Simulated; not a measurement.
# YRu2Si2, HSE06: a self-consistent calculation at fixed positions

Program: an electronic-structure code (development build), plane waves with its own PAW datasets. The cell is strained, with displaced atoms. It was generated, and needn't be a real material.

## Input

Lengths are in Å, energies in eV and positions fractional. Keys for the starting density, mixing and convergence are left out.

```yaml
crystal:
  lattice:
    - [-0.045139, 4.143258, 0.005494]
    - [4.163043, -0.045139, -0.075608]
    - [2.145709, 2.042755, -4.80764]
  atoms:
    - { symbol: "Y", position: [0.981913, 0.003105, 0.00059], spin: 0.0 }
    - { symbol: Ru, position: [0.739697, 0.224295, 0.508815], spin: 2.0 }
    - { symbol: Ru, position: [0.253353, 0.733585, 0.496123], spin: 2.0 }
    - { symbol: Si, position: [0.366897, 0.378512, 0.244836], spin: 0.0 }
    - { symbol: Si, position: [0.602029, 0.658088, 0.738646], spin: 0.0 }
kpoints:
  mp_grid: { grid: [3, 3, 2], shift: [0, 0, 0] }
magnetization:
  spin_polarized: true
scf:
  occupations: { method: fermi_dirac }
hamiltonian:
  pseudopotentials: { kind: paw }
  xc: hse06
basis:
  ecutwfc: 420
```

## Result

The hybrid ran on the mesh above. Its free energy and density were then corrected to a 5×5×4 mesh, by adding the change that a PBE run showed between the two meshes.

- Free energy: -16889.0564 eV per cell, -3377.8113 eV per atom (its zero depends on the PAW datasets)
- Valence electrons: 51
- k-points at the start of the run: 10
- Spin: collinear, with every site's spin moment under 0.01 μB

Electrons near each atom are the smooth valence density's integral over a sphere (radii in Å: Y 1.40, Ru 1.40, Si 1.40). The spheres may overlap, only waves up to 11 Å⁻¹ are summed, and the values aren't ionic charges.

| Atom | Electrons |
|---|---|
| Y 1 | 8.80 |
| Ru 2 | 15.56 |
| Ru 3 | 15.51 |
| Si 4 | 3.91 |
| Si 5 | 4.23 |

Long-wave Fourier components of the smooth valence density, as its integral over the cell times exp(-iG·r), in electrons:

| h k l | d, Å | Re | Im |
|---|---|---|---|
| 0 0 1 | 4.770 | -18.4 | 0.39 |
| 0 1 1 | 3.865 | 4.11 | 0.05 |
| 1 0 0 | 3.803 | 2.86 | 0.48 |
| 1 0 1 | 3.797 | 4.27 | 0.37 |
| 0 1 0 | 3.764 | 4.99 | 0.22 |
| 1 -1 0 | 2.968 | -12.0 | 3.35 |
| 1 1 1 | 2.904 | -11.7 | -2.11 |
| 0 1 2 | 2.572 | 4.29 | -0.22 |
| 1 -1 -1 | 2.551 | 20.6 | -1.00 |
| 1 0 -1 | 2.525 | 6.27 | 0.57 |
| 1 0 2 | 2.520 | 5.57 | 0.61 |
| 1 1 2 | 2.507 | 19.9 | 2.33 |
| 1 -1 1 | 2.490 | 19.5 | -1.57 |
| 0 1 -1 | 2.483 | 3.77 | -0.39 |

This state isn't known to be the ground state.
